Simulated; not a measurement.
# Pt2Sn2Ca2, PBE: a self-consistent calculation at fixed positions

Program: an electronic-structure code (development build), plane waves with its own PAW datasets. The cell is a known structure type with other elements put in, then strained and with its atoms displaced. It was generated, and needn't be a real material.

## Input

Lengths are in Å, energies in eV and positions fractional. Keys for the starting density, mixing and convergence are left out.

```yaml
crystal:
  lattice:
    - [-2.261864, 3.456268, 3.914152]
    - [4.536758, -0.035057, 0.039557]
    - [2.206596, 3.524689, -4.008638]
  atoms:
    - { symbol: Pt, position: [0.857721, 0.66647, 0.546428] }
    - { symbol: Pt, position: [0.451043, 0.705237, 0.107399] }
    - { symbol: Sn, position: [0.307515, 0.999052, 0.304409] }
    - { symbol: Sn, position: [0.702717, 0.004476, 0.685357] }
    - { symbol: Ca, position: [0.317907, 0.307975, 0.678805] }
    - { symbol: Ca, position: [0.886142, 0.369371, 0.107782] }
kpoints:
  mp_grid: { grid: [4, 5, 4], shift: [0.5, 0.5, 0.5] }
magnetization:
  spin_polarized: false
scf:
  occupations: { method: fermi_dirac }
  lower_state_search: "off"
hamiltonian:
  pseudopotentials: { kind: paw }
  xc: pbe
basis:
  ecutwfc: 420
```

## Result

- Free energy: -40732.1724 eV per cell, -6788.6954 eV per atom (its zero depends on the PAW datasets)
- Energy extrapolated to zero smearing: -40732.1292 eV per cell
- Valence electrons: 84
- k-points at the start of the run: 40
- Spin: not polarised

Electrons near each atom are the smooth valence density's integral over a sphere (radii in Å: Pt 1.40, Sn 1.40, Ca 1.40). The spheres may overlap, only waves up to 11 Å⁻¹ are summed, and the values aren't ionic charges.

| Atom | Electrons |
|---|---|
| Pt 1 | 17.11 |
| Pt 2 | 17.07 |
| Sn 3 | 12.56 |
| Sn 4 | 12.64 |
| Ca 5 | 8.60 |
| Ca 6 | 8.54 |

Long-wave Fourier components of the smooth valence density, as its integral over the cell times exp(-iG·r), in electrons:

| h k l | d, Å | Re | Im |
|---|---|---|---|
| 0 0 1 | 5.317 | -8.33 | -3.17 |
| 1 0 0 | 5.180 | -9.62 | 5.40 |
| 1 0 -1 | 3.980 | 4.29 | -12.9 |
| 0 1 0 | 3.970 | 2.42 | 12.9 |
| 1 -1 -1 | 3.912 | -6.12 | 10.0 |
| 1 -1 0 | 3.830 | -2.28 | 1.28 |
| 0 1 1 | 3.777 | 1.23 | -1.18 |
| 1 0 1 | 3.489 | -23.1 | -2.20 |
| 0 1 -1 | 2.800 | -10.7 | -2.21 |
| 1 -1 -2 | 2.740 | -12.1 | -4.00 |
| 1 1 0 | 2.739 | -12.7 | -8.02 |
| 2 -1 -1 | 2.721 | -10.4 | -5.49 |
| 0 0 2 | 2.659 | -2.68 | -24.2 |
| 1 -1 1 | 2.656 | -11.4 | 25.2 |

This state isn't known to be the ground state.
